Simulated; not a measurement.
# La4Co8B8, a composed functional: a self-consistent calculation at fixed positions

Program: an electronic-structure code (development build), plane waves with its own PAW datasets. The cell is disordered. It was generated, and needn't be a real material.

## Input

Lengths are in Å, energies in eV and positions fractional. Keys for the starting density, mixing and convergence are left out.

```yaml
crystal:
  lattice:
    - [5.53941, -0.806378, 2.077651]
    - [-0.668557, 6.373775, 0.031628]
    - [-5.313731, 0.737815, 6.207812]
  atoms:
    - { symbol: La, position: [0.745517, 0.615925, 0.697322] }
    - { symbol: La, position: [0.691426, 0.05841, 0.446827] }
    - { symbol: La, position: [0.969962, 0.238462, 0.990369] }
    - { symbol: La, position: [0.381769, 0.918217, 0.717074] }
    - { symbol: Co, position: [0.093369, 0.213387, 0.701881] }
    - { symbol: Co, position: [0.786432, 0.79535, 0.996374] }
    - { symbol: Co, position: [0.656725, 0.750866, 0.234329] }
    - { symbol: Co, position: [0.145797, 0.151772, 0.353358] }
    - { symbol: Co, position: [0.487807, 0.301837, 0.857881] }
    - { symbol: Co, position: [0.364446, 0.557789, 0.958228] }
    - { symbol: Co, position: [0.667887, 0.327151, 0.146431] }
    - { symbol: Co, position: [0.01541, 0.668021, 0.479493] }
    - { symbol: B, position: [0.07818, 0.713659, 0.247841] }
    - { symbol: B, position: [0.456089, 0.288357, 0.545067] }
    - { symbol: B, position: [0.249944, 0.825053, 0.990613] }
    - { symbol: B, position: [0.273614, 0.969076, 0.227684] }
    - { symbol: B, position: [0.403037, 0.699528, 0.366941] }
    - { symbol: B, position: [0.710069, 0.456385, 0.365633] }
    - { symbol: B, position: [0.283854, 0.519343, 0.667802] }
    - { symbol: B, position: [0.35773, 0.103167, 0.04047] }
kpoints:
  mp_grid: { grid: [4, 3, 3], shift: [0.0, 0.5, 0.0] }
magnetization:
  spin_polarized: false
scf:
  occupations: { method: gaussian, width: 0.0639 }
  lower_state_search: "off"
hamiltonian:
  pseudopotentials: { kind: paw }
  xc: { exchange: r2scan, correlation: pbesol }
basis:
  ecutwfc: 500
```

## Result

- Free energy: -67427.0412 eV per cell, -3371.3521 eV per atom (its zero depends on the PAW datasets)
- Energy extrapolated to zero smearing: -67427.0230 eV per cell
- Valence electrons: 204
- k-points at the start of the run: 19
- Spin: not polarised

Electrons near each atom are the smooth valence density's integral over a sphere (radii in Å: La 1.40, Co 1.39, B 1.15). The spheres may overlap, only waves up to 11 Å⁻¹ are summed, and the values aren't ionic charges.

| Atom | Electrons |
|---|---|
| La 1 | 8.52 |
| La 2 | 8.60 |
| La 3 | 8.47 |
| La 4 | 8.56 |
| Co 5 | 16.82 |
| Co 6 | 16.68 |
| Co 7 | 16.89 |
| Co 8 | 16.62 |
| Co 9 | 17.37 |
| Co 10 | 16.93 |
| Co 11 | 17.01 |
| Co 12 | 17.07 |
| B 13 | 2.79 |
| B 14 | 2.59 |
| B 15 | 2.64 |
| B 16 | 3.00 |
| B 17 | 2.67 |
| B 18 | 2.77 |
| B 19 | 2.82 |
| B 20 | 3.03 |

Long-wave Fourier components of the smooth valence density, as its integral over the cell times exp(-iG·r), in electrons:

| h k l | d, Å | Re | Im |
|---|---|---|---|
| 0 0 1 | 7.657 | 16.4 | -2.77 |
| 0 1 0 | 6.214 | -9.36 | -5.41 |
| 1 0 0 | 5.495 | -6.93 | 7.85 |
| 1 0 -1 | 5.369 | -56.3 | 15.8 |
| 0 1 1 | 5.048 | 0.32 | -10.3 |
| 1 -1 -1 | 4.667 | 20.4 | 6.76 |
| 0 1 -1 | 4.629 | -28.9 | 5.27 |
| 1 -1 0 | 4.562 | 36.2 | -5.88 |
| 1 0 1 | 3.903 | -8.86 | 12.9 |
| 0 0 2 | 3.828 | 4.42 | 12.7 |
| 1 1 0 | 3.780 | -9.31 | -3.81 |
| 1 0 -2 | 3.769 | -7.69 | 6.18 |
| 1 1 -1 | 3.645 | 28.6 | 10.7 |
| 1 -1 -2 | 3.583 | -10.3 | -12.9 |

This state isn't known to be the ground state.
